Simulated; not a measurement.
# MnO2H2, HSE06: a self-consistent calculation at fixed positions

Program: an electronic-structure code (development build), plane waves with its own PAW datasets. The cell is strained, with displaced atoms. It was generated, and needn't be a real material.

## Input

Lengths are in Å, energies in eV and positions fractional. Keys for the starting density, mixing and convergence are left out.

```yaml
crystal:
  lattice:
    - [1.600006, 2.753731, 0.078562]
    - [-1.546762, 2.722991, 0.016809]
    - [0.085124, 0.075902, 4.328599]
  atoms:
    - { symbol: Mn, position: [0.98771, 0.009389, 0.998259], spin: 4.5 }
    - { symbol: O, position: [0.328775, 0.328693, 0.224315] }
    - { symbol: O, position: [0.665279, 0.662834, 0.77325] }
    - { symbol: H, position: [0.322504, 0.344823, 0.446614] }
    - { symbol: H, position: [0.661353, 0.669724, 0.553334] }
kpoints:
  mp_grid: { grid: [7, 7, 4], shift: [0, 0, 0] }
magnetization:
  spin_polarized: true
scf:
  occupations: { method: fermi_dirac }
hamiltonian:
  pseudopotentials: { kind: paw }
  xc: hse06
basis:
  ecutwfc: 420
```

## Result

- Free energy: -5065.6332 eV per cell, -1013.1266 eV per atom (its zero depends on the PAW datasets)
- Energy extrapolated to zero smearing: -5065.6332 eV per cell
- Valence electrons: 29
- k-points at the start of the run: 99
- Spin: collinear
- Total spin moment of the cell: about 5.0 μB

Electrons near each atom are the smooth valence density's integral over a sphere (radii in Å: Mn 1.40, O 0.95, H 0.66). The spheres may overlap, only waves up to 11 Å⁻¹ are summed, and the values aren't ionic charges. The spin moments are the program's own, from other spheres that don't overlap.

| Atom | Electrons | Spin moment, μB |
|---|---|---|
| Mn 1 | 14.69 | 4.09 |
| O 2 | 5.98 | 0.05 |
| O 3 | 5.99 | 0.05 |
| H 4 | 1.08 | 0.01 |
| H 5 | 1.11 | 0.01 |

Long-wave Fourier components of the smooth valence density, as its integral over the cell times exp(-iG·r), in electrons:

| h k l | d, Å | Re | Im |
|---|---|---|---|
| 0 0 1 | 4.324 | 12.6 | 0.14 |
| 1 0 0 | 2.749 | 5.16 | 0.66 |
| 1 1 0 | 2.737 | 5.00 | -0.02 |
| 0 1 0 | 2.705 | 5.04 | -0.66 |
| 1 0 1 | 2.375 | 1.91 | 0.60 |
| 1 1 1 | 2.349 | 15.2 | 0.57 |
| 0 1 -1 | 2.310 | 15.1 | -0.52 |
| 1 1 -1 | 2.277 | 2.04 | -0.18 |
| 0 1 1 | 2.277 | 2.01 | -0.65 |
| 1 0 -1 | 2.268 | 14.8 | 0.66 |
| 0 0 2 | 2.162 | 2.18 | 0.08 |
| 1 0 2 | 1.743 | 7.73 | 0.69 |
| 1 1 2 | 1.726 | 9.62 | 0.48 |
| 0 1 -2 | 1.703 | 9.36 | -0.46 |

This state isn't known to be the ground state.
